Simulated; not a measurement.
# B8Co6Sc2, PBE: a self-consistent calculation at fixed positions

Program: an electronic-structure code (development build), plane waves with its own PAW datasets. The cell is a known structure type with other elements put in, then strained and with its atoms displaced. It was generated, and needn't be a real material.

## Input

Lengths are in Å, energies in eV and positions fractional. Keys for the starting density, mixing and convergence are left out.

```yaml
crystal:
  lattice:
    - [7.023797, -0.046709, -0.033672]
    - [-3.552349, 6.104411, -0.02288]
    - [-0.015298, -0.020835, 3.402026]
  atoms:
    - { symbol: B, position: [0.400451, 0.469894, 0.28947] }
    - { symbol: B, position: [0.929247, 0.417416, 0.746717] }
    - { symbol: B, position: [0.55183, 0.962529, 0.274484] }
    - { symbol: B, position: [0.600362, 0.554025, 0.755864] }
    - { symbol: B, position: [0.05747, 0.605829, 0.226901] }
    - { symbol: B, position: [0.448701, 0.039962, 0.736876] }
    - { symbol: Co, position: [0.079872, 0.320368, 0.224627] }
    - { symbol: Co, position: [0.759147, 0.1039, 0.752279] }
    - { symbol: Co, position: [0.667148, 0.729347, 0.253406] }
    - { symbol: Co, position: [0.952024, 0.69041, 0.749083] }
    - { symbol: Co, position: [0.243893, 0.915401, 0.242335] }
    - { symbol: Co, position: [0.328024, 0.248298, 0.766723] }
    - { symbol: Sc, position: [0.674918, 0.331768, 0.233338] }
    - { symbol: Sc, position: [0.331163, 0.686904, 0.743182] }
    - { symbol: B, position: [0.000387, 0.004067, 0.012483] }
    - { symbol: B, position: [0.984903, 0.988501, 0.481938] }
kpoints:
  mp_grid: { grid: [3, 3, 5], shift: [0.5, 0.0, 0.0] }
magnetization:
  spin_polarized: false
scf:
  occupations: { method: fermi_dirac }
  lower_state_search: "off"
hamiltonian:
  pseudopotentials: { kind: paw }
  xc: pbe
basis:
  ecutwfc: 420
```

## Result

- Free energy: -36280.8807 eV per cell, -2267.5550 eV per atom (its zero depends on the PAW datasets)
- Energy extrapolated to zero smearing: -36280.7986 eV per cell
- Valence electrons: 148
- k-points at the start of the run: 23
- Spin: not polarised

Electrons near each atom are the smooth valence density's integral over a sphere (radii in Å: B 1.15, Co 1.39, Sc 1.40). The spheres may overlap, only waves up to 11 Å⁻¹ are summed, and the values aren't ionic charges.

| Atom | Electrons |
|---|---|
| B 1 | 3.24 |
| B 2 | 3.36 |
| B 3 | 3.12 |
| B 4 | 3.09 |
| B 5 | 3.30 |
| B 6 | 3.22 |
| Co 7 | 17.35 |
| Co 8 | 17.53 |
| Co 9 | 17.54 |
| Co 10 | 17.64 |
| Co 11 | 17.65 |
| Co 12 | 17.26 |
| Sc 13 | 10.18 |
| Sc 14 | 10.20 |
| B 15 | 3.27 |
| B 16 | 3.22 |

Long-wave Fourier components of the smooth valence density, as its integral over the cell times exp(-iG·r), in electrons:

| h k l | d, Å | Re | Im |
|---|---|---|---|
| 1 -1 0 | 6.117 | 1.31 | -2.95 |
| 0 1 0 | 6.080 | 4.23 | -0.08 |
| 1 0 0 | 6.047 | 6.91 | -2.55 |
| 1 -2 0 | 3.531 | -24.9 | -1.90 |
| 2 -1 0 | 3.512 | -20.9 | -1.96 |
| 1 1 0 | 3.491 | -11.4 | -1.42 |
| 0 0 1 | 3.402 | 3.93 | -0.11 |
| 2 -2 0 | 3.059 | -16.4 | 1.22 |
| 0 2 0 | 3.040 | -32.1 | -3.04 |
| 2 0 0 | 3.023 | -20.8 | -2.76 |
| 0 1 -1 | 2.985 | -6.80 | -5.95 |
| 1 0 -1 | 2.983 | 5.39 | -3.14 |
| 1 -1 -1 | 2.975 | -5.72 | 4.03 |
| 1 -1 1 | 2.971 | 6.33 | -4.25 |

This state isn't known to be the ground state.
